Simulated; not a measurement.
# HSiGaMg, r2SCAN with spin-orbit coupling: a self-consistent calculation at fixed positions

Program: an electronic-structure code (development build), plane waves with its own PAW datasets. The cell is a known structure type with other elements put in, then strained and with its atoms displaced. It was generated, and needn't be a real material.

## Input

Lengths are in Å, energies in eV and positions fractional. Keys for the starting density, mixing and convergence are left out.

```yaml
crystal:
  lattice:
    - [3.897103, 0.012503, -0.000424]
    - [-1.937724, 3.385485, -0.020064]
    - [-0.000493, -0.027256, 4.497256]
  atoms:
    - { symbol: H, position: [0.651733, 0.353831, 0.918747] }
    - { symbol: Si, position: [0.319142, 0.670244, 0.458799] }
    - { symbol: Ga, position: [0.662594, 0.328716, 0.554253] }
    - { symbol: Mg, position: [0.998799, 0.011889, 0.987086] }
kpoints:
  mp_grid: { grid: [5, 5, 4], shift: [0.0, 0.0, 0.5] }
magnetization:
  noncollinear: true
  spin_orbit: true
scf:
  occupations: { method: fermi_dirac }
hamiltonian:
  pseudopotentials: { kind: paw_fr }
  xc: r2scan
basis:
  ecutwfc: 500
```

## Result

- Free energy: -6368.1283 eV per cell, -1592.0321 eV per atom (its zero depends on the PAW datasets)
- Energy extrapolated to zero smearing: -6368.1189 eV per cell
- Valence electrons: 28
- k-points at the start of the run: 50
- Spin: spinor wavefunctions, with every site's spin moment under 0.01 μB

Electrons near each atom are the smooth valence density's integral over a sphere (radii in Å: H 0.66, Si 1.40, Ga 1.40, Mg 1.40). The spheres may overlap, only waves up to 11 Å⁻¹ are summed, and the values aren't ionic charges.

| Atom | Electrons |
|---|---|
| H 1 | 0.70 |
| Si 2 | 3.61 |
| Ga 3 | 12.66 |
| Mg 4 | 8.64 |

Long-wave Fourier components of the smooth valence density, as its integral over the cell times exp(-iG·r), in electrons:

| h k l | d, Å | Re | Im |
|---|---|---|---|
| 0 0 1 | 4.497 | -3.59 | 4.08 |
| 0 1 0 | 3.392 | 1.48 | -8.35 |
| 1 0 0 | 3.388 | 1.16 | 7.54 |
| 1 -1 0 | 3.370 | 1.28 | -7.27 |
| 0 1 -1 | 2.724 | 7.50 | 6.44 |
| 1 0 -1 | 2.714 | 13.8 | -4.65 |
| 1 -1 1 | 2.704 | 13.9 | 5.50 |
| 1 0 1 | 2.698 | 7.93 | -6.77 |
| 0 1 1 | 2.692 | 13.4 | 4.59 |
| 1 -1 -1 | 2.689 | 8.03 | 7.25 |
| 0 0 2 | 2.248 | 12.5 | -3.23 |
| 1 1 0 | 1.961 | 12.8 | -0.03 |
| 1 -2 0 | 1.950 | 12.7 | 0.81 |
| 2 -1 0 | 1.948 | 12.7 | 0.78 |

This state isn't known to be the ground state.
